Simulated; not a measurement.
# Sb2Cd2Br2S4, PBE: a self-consistent calculation at fixed positions

Program: an electronic-structure code (development build), plane waves with its own PAW datasets. The cell is strained, with displaced atoms. It was generated, and needn't be a real material. It carries a charge of -1 e.

## Input

Lengths are in Å, energies in eV and positions fractional. Keys for the starting density, mixing and convergence are left out.

```yaml
crystal:
  lattice:
    - [0.019246, 4.00078, -0.02659]
    - [6.602814, -1.968717, -0.100151]
    - [0.360691, 0.066253, -9.16567]
  atoms:
    - { symbol: Sb, position: [0.257304, 0.564981, 0.307672] }
    - { symbol: Sb, position: [0.70032, 0.440719, 0.685667] }
    - { symbol: Cd, position: [0.93695, 0.976606, 0.014576] }
    - { symbol: Cd, position: [0.994646, 0.015491, 0.474023] }
    - { symbol: Br, position: [0.346552, 0.730549, 0.930817] }
    - { symbol: Br, position: [0.611573, 0.290212, 0.08538] }
    - { symbol: S, position: [0.303633, 0.686939, 0.570621] }
    - { symbol: S, position: [0.584947, 0.283921, 0.46229] }
    - { symbol: S, position: [0.903531, 0.84515, 0.284581] }
    - { symbol: S, position: [0.100826, 0.186706, 0.736381] }
kpoints:
  mp_grid: { grid: [5, 3, 2], shift: [0.5, 0.0, 0.0] }
magnetization:
  spin_polarized: false
scf:
  occupations: { method: fermi_dirac }
  lower_state_search: "off"
hamiltonian:
  pseudopotentials: { kind: paw }
  xc: pbe
total_charge: -1
basis:
  ecutwfc: 420
```

## Result

- Free energy: -38646.8617 eV per cell, -3864.6862 eV per atom (its zero depends on the PAW datasets)
- Energy extrapolated to zero smearing: -38646.8006 eV per cell
- Valence electrons: 109
- k-points at the start of the run: 16
- Spin: not polarised

Electrons near each atom are the smooth valence density's integral over a sphere (radii in Å: Sb 1.40, Cd 1.40, Br 1.40, S 1.32). The spheres may overlap, only waves up to 11 Å⁻¹ are summed, and the values aren't ionic charges.

| Atom | Electrons |
|---|---|
| Sb 1 | 12.94 |
| Sb 2 | 13.11 |
| Cd 3 | 18.65 |
| Cd 4 | 18.99 |
| Br 5 | 6.13 |
| Br 6 | 6.08 |
| S 7 | 5.34 |
| S 8 | 5.45 |
| S 9 | 5.61 |
| S 10 | 5.34 |

Long-wave Fourier components of the smooth valence density, as the integral over the cell of the density times exp(-iG·r), in electrons:

| h k l | d, Å | Re | Im |
|---|---|---|---|
| 0 0 1 | 9.158 | -10.9 | -4.41 |
| 0 1 0 | 6.603 | 11.4 | 0.64 |
| 0 1 1 | 5.505 | 17.6 | -0.62 |
| 0 1 -1 | 5.218 | -0.23 | 9.72 |
| 0 0 2 | 4.579 | 19.1 | 0.73 |
| 0 1 2 | 3.866 | 28.9 | 5.29 |
| 1 0 0 | 3.838 | 22.0 | 3.54 |
| 1 -1 0 | 3.819 | 23.6 | 3.73 |
| 0 1 -2 | 3.667 | 45.4 | -3.97 |
| 1 0 1 | 3.577 | -10.4 | 0.00 |
| 1 -1 -1 | 3.529 | -11.4 | 5.10 |
| 1 -1 1 | 3.521 | 10.8 | 0.58 |
| 1 0 -1 | 3.503 | 8.21 | 10.5 |
| 0 2 0 | 3.301 | 26.6 | 1.53 |

This state isn't known to be the ground state.
